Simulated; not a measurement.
# Se4Ag8, PBE: a self-consistent calculation at fixed positions

Program: an electronic-structure code (development build), plane waves with its own PAW datasets. The cell is a slab in vacuum. It was generated, and needn't be a real material.

## Input

Lengths are in Å, energies in eV and positions fractional. Keys for the starting density, mixing and convergence are left out.

```yaml
crystal:
  lattice:
    - [7.030227, 0.0, 0.0]
    - [0.218027, 4.672933, 0.0]
    - [0.0, 0.0, 19.846508]
  atoms:
    - { symbol: Se, position: [0.378396, 0.314178, 0.252869] }
    - { symbol: Se, position: [0.198397, 0.792518, 0.043741] }
    - { symbol: Se, position: [0.875852, 0.289618, 0.375805] }
    - { symbol: Se, position: [0.689035, 0.761391, 0.147352] }
    - { symbol: Ag, position: [0.704834, 0.28075, 0.263667] }
    - { symbol: Ag, position: [0.787572, 0.716439, 0.030675] }
    - { symbol: Ag, position: [0.226844, 0.307641, 0.396059] }
    - { symbol: Ag, position: [0.332864, 0.850274, 0.184545] }
    - { symbol: Ag, position: [0.507168, 0.209887, 0.077382] }
    - { symbol: Ag, position: [0.05008, 0.728968, 0.289888] }
    - { symbol: Ag, position: [0.045505, 0.247203, 0.146253] }
    - { symbol: Ag, position: [0.586654, 0.820521, 0.334913] }
kpoints:
  mp_grid: { grid: [3, 4, 1], shift: [0.0, 0.0, 0.0] }
magnetization:
  spin_polarized: false
scf:
  occupations: { method: fermi_dirac }
  lower_state_search: "off"
hamiltonian:
  pseudopotentials: { kind: paw }
  xc: pbe
basis:
  ecutwfc: 420
```

## Result

- Free energy: -82596.2251 eV per cell, -6883.0188 eV per atom (its zero depends on the PAW datasets)
- Energy extrapolated to zero smearing: -82596.1743 eV per cell
- Valence electrons: 216
- k-points at the start of the run: 7
- Spin: not polarised

Electrons near each atom are the smooth valence density's integral over a sphere (radii in Å: Se 1.40, Ag 1.40). The spheres may overlap, only waves up to 11 Å⁻¹ are summed, and the values aren't ionic charges.

| Atom | Electrons |
|---|---|
| Se 1 | 15.06 |
| Se 2 | 14.71 |
| Se 3 | 14.91 |
| Se 4 | 14.94 |
| Ag 5 | 18.18 |
| Ag 6 | 17.91 |
| Ag 7 | 17.89 |
| Ag 8 | 18.04 |
| Ag 9 | 17.80 |
| Ag 10 | 17.80 |
| Ag 11 | 17.77 |
| Ag 12 | 17.82 |

Long-wave Fourier components of the smooth valence density, as the integral over the cell of the density times exp(-iG·r), in electrons:

| h k l | d, Å | Re | Im |
|---|---|---|---|
| 0 0 1 | 19.846 | 36.5 | -153 |
| 0 0 2 | 9.923 | -34.3 | -14.3 |
| 1 0 0 | 7.023 | -6.81 | 0.60 |
| 1 0 1 | 6.620 | -9.99 | 12.9 |
| 1 0 -1 | 6.620 | -7.74 | -3.83 |
| 0 0 3 | 6.615 | 31.4 | -26.5 |
| 1 0 2 | 5.732 | 5.26 | 13.7 |
| 1 0 -2 | 5.732 | 13.9 | -10.6 |
| 0 0 4 | 4.962 | -13.6 | -32.2 |
| 1 0 3 | 4.815 | 2.87 | 10.9 |
| 1 0 -3 | 4.815 | 7.05 | 26.3 |
| 0 1 0 | 4.673 | 2.31 | -2.22 |
| 0 1 1 | 4.549 | 3.12 | 27.3 |
| 0 1 -1 | 4.549 | 21.5 | 30.3 |

This state isn't known to be the ground state.
